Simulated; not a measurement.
# PdRb2Cl6, LDA: a self-consistent calculation at fixed positions

Program: an electronic-structure code (development build), plane waves with its own PAW datasets. The cell is strained, with displaced atoms. It was generated, and needn't be a real material. It carries a charge of +1 e.

## Input

Lengths are in Å, energies in eV and positions fractional. Keys for the starting density, mixing and convergence are left out.

```yaml
crystal:
  lattice:
    - [0.205811, 4.933142, 4.971464]
    - [5.037365, 0.141282, 5.035993]
    - [5.141094, 5.101399, 0.037554]
  atoms:
    - { symbol: Pd, position: [0.993397, 0.987122, 0.016861] }
    - { symbol: Rb, position: [0.250024, 0.2329, 0.24904] }
    - { symbol: Rb, position: [0.752066, 0.741146, 0.762103] }
    - { symbol: Cl, position: [0.747422, 0.238362, 0.252519] }
    - { symbol: Cl, position: [0.25218, 0.766137, 0.234506] }
    - { symbol: Cl, position: [0.219962, 0.785436, 0.756775] }
    - { symbol: Cl, position: [0.748204, 0.234318, 0.762002] }
    - { symbol: Cl, position: [0.226994, 0.247403, 0.76279] }
    - { symbol: Cl, position: [0.790641, 0.746861, 0.232071] }
kpoints:
  mp_grid: { grid: [3, 3, 3], shift: [0.0, 0.5, 0.0] }
magnetization:
  spin_polarized: false
scf:
  occupations: { method: fermi_dirac }
  lower_state_search: "off"
hamiltonian:
  pseudopotentials: { kind: paw }
  xc: lda
total_charge: 1
basis:
  ecutwfc: 420
```

## Result

- Free energy: -19463.2595 eV per cell, -2162.5844 eV per atom (its zero depends on the PAW datasets)
- Energy extrapolated to zero smearing: -19463.1220 eV per cell
- Valence electrons: 77
- k-points at the start of the run: 14
- Spin: not polarised

Electrons near each atom are the smooth valence density's integral over a sphere (radii in Å: Pd 1.40, Rb 1.40, Cl 1.28). The spheres may overlap, only waves up to 11 Å⁻¹ are summed, and the values aren't ionic charges.

| Atom | Electrons |
|---|---|
| Pd 1 | 17.33 |
| Rb 2 | 7.41 |
| Rb 3 | 7.41 |
| Cl 4 | 6.02 |
| Cl 5 | 6.05 |
| Cl 6 | 6.06 |
| Cl 7 | 6.00 |
| Cl 8 | 6.01 |
| Cl 9 | 6.14 |

Long-wave Fourier components of the smooth valence density, as the integral over the cell of the density times exp(-iG·r), in electrons:

| h k l | d, Å | Re | Im |
|---|---|---|---|
| 1 1 1 | 5.888 | 16.4 | 0.15 |
| 0 0 1 | 5.830 | 18.4 | -1.63 |
| 0 1 0 | 5.669 | 18.7 | 1.12 |
| 1 0 0 | 5.572 | 18.7 | 0.61 |
| 1 1 0 | 4.984 | 12.8 | 1.54 |
| 0 1 1 | 4.978 | 12.9 | 0.61 |
| 1 0 1 | 4.939 | 12.6 | -0.17 |
| 1 1 2 | 3.621 | 14.4 | -1.06 |
| 1 2 1 | 3.559 | 14.3 | 3.20 |
| 0 1 -1 | 3.520 | 14.0 | 3.27 |
| 2 1 1 | 3.497 | 14.5 | 2.45 |
| 1 0 -1 | 3.486 | 14.5 | 1.54 |
| 1 -1 0 | 3.402 | 14.1 | -3.31 |
| 1 2 2 | 3.069 | 10.9 | 0.19 |

This state isn't known to be the ground state.
